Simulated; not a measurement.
# LuGe2Ru2, r2SCAN: a self-consistent calculation at fixed positions

Program: an electronic-structure code (development build), plane waves with its own PAW datasets. The cell is a known structure type with other elements put in, at an estimated volume. It was generated, and needn't be a real material.

## Input

Lengths are in Å, energies in eV and positions fractional. Keys for the starting density, mixing and convergence are left out.

```yaml
crystal:
  lattice:
    - [0.0, 4.159345, 0.0]
    - [4.159345, 0.0, 0.0]
    - [2.079672, 2.079672, -4.735369]
  atoms:
    - { symbol: Lu, position: [0.0, 0.0, 0.0] }
    - { symbol: Ge, position: [0.378, 0.378, 0.244] }
    - { symbol: Ge, position: [0.622, 0.622, 0.756] }
    - { symbol: Ru, position: [0.75, 0.25, 0.5] }
    - { symbol: Ru, position: [0.25, 0.75, 0.5] }
kpoints:
  mp_grid: { grid: [5, 5, 4], shift: [0.5, 0.5, 0.5] }
magnetization:
  spin_polarized: false
scf:
  occupations: { method: fermi_dirac, width: 0.02 }
  lower_state_search: "off"
hamiltonian:
  pseudopotentials: { kind: paw }
  xc: r2scan
basis:
  ecutwfc: 500
```

## Result

- Free energy: -35133.9406 eV per cell, -7026.7881 eV per atom (its zero depends on the PAW datasets)
- Energy extrapolated to zero smearing: -35133.9384 eV per cell
- Valence electrons: 85
- k-points at the start of the run: 30
- Spin: not polarised

Electrons near each atom are the smooth valence density's integral over a sphere (radii in Å: Lu 1.40, Ge 1.40, Ru 1.40). The spheres may overlap, only waves up to 11 Å⁻¹ are summed, and the values aren't ionic charges.

| Atom | Electrons |
|---|---|
| Lu 1 | 22.90 |
| Ge 2 | 13.72 |
| Ge 3 | 13.72 |
| Ru 4 | 15.46 |
| Ru 5 | 15.46 |

Long-wave Fourier components of the smooth valence density, as its integral over the cell times exp(-iG·r), in electrons:

| h k l | d, Å | Re | Im |
|---|---|---|---|
| 0 0 1 | 4.735 | -4.20 | 0.00 |
| 0 1 0 | 3.808 | 3.61 | 0.00 |
| 0 1 1 | 3.808 | 3.61 | 0.00 |
| 1 0 0 | 3.808 | 3.61 | 0.00 |
| 1 0 1 | 3.808 | 3.61 | 0.00 |
| 1 1 1 | 2.941 | 17.1 | 0.00 |
| 1 -1 0 | 2.941 | 17.1 | 0.00 |
| 0 1 2 | 2.515 | 26.8 | 0.00 |
| 0 1 -1 | 2.515 | 26.8 | 0.00 |
| 1 0 2 | 2.515 | 26.8 | 0.00 |
| 1 0 -1 | 2.515 | 26.8 | 0.00 |
| 1 1 0 | 2.498 | 31.8 | 0.00 |
| 1 1 2 | 2.498 | 31.8 | 0.00 |
| 1 -1 1 | 2.498 | 31.8 | 0.00 |

This state isn't known to be the ground state.
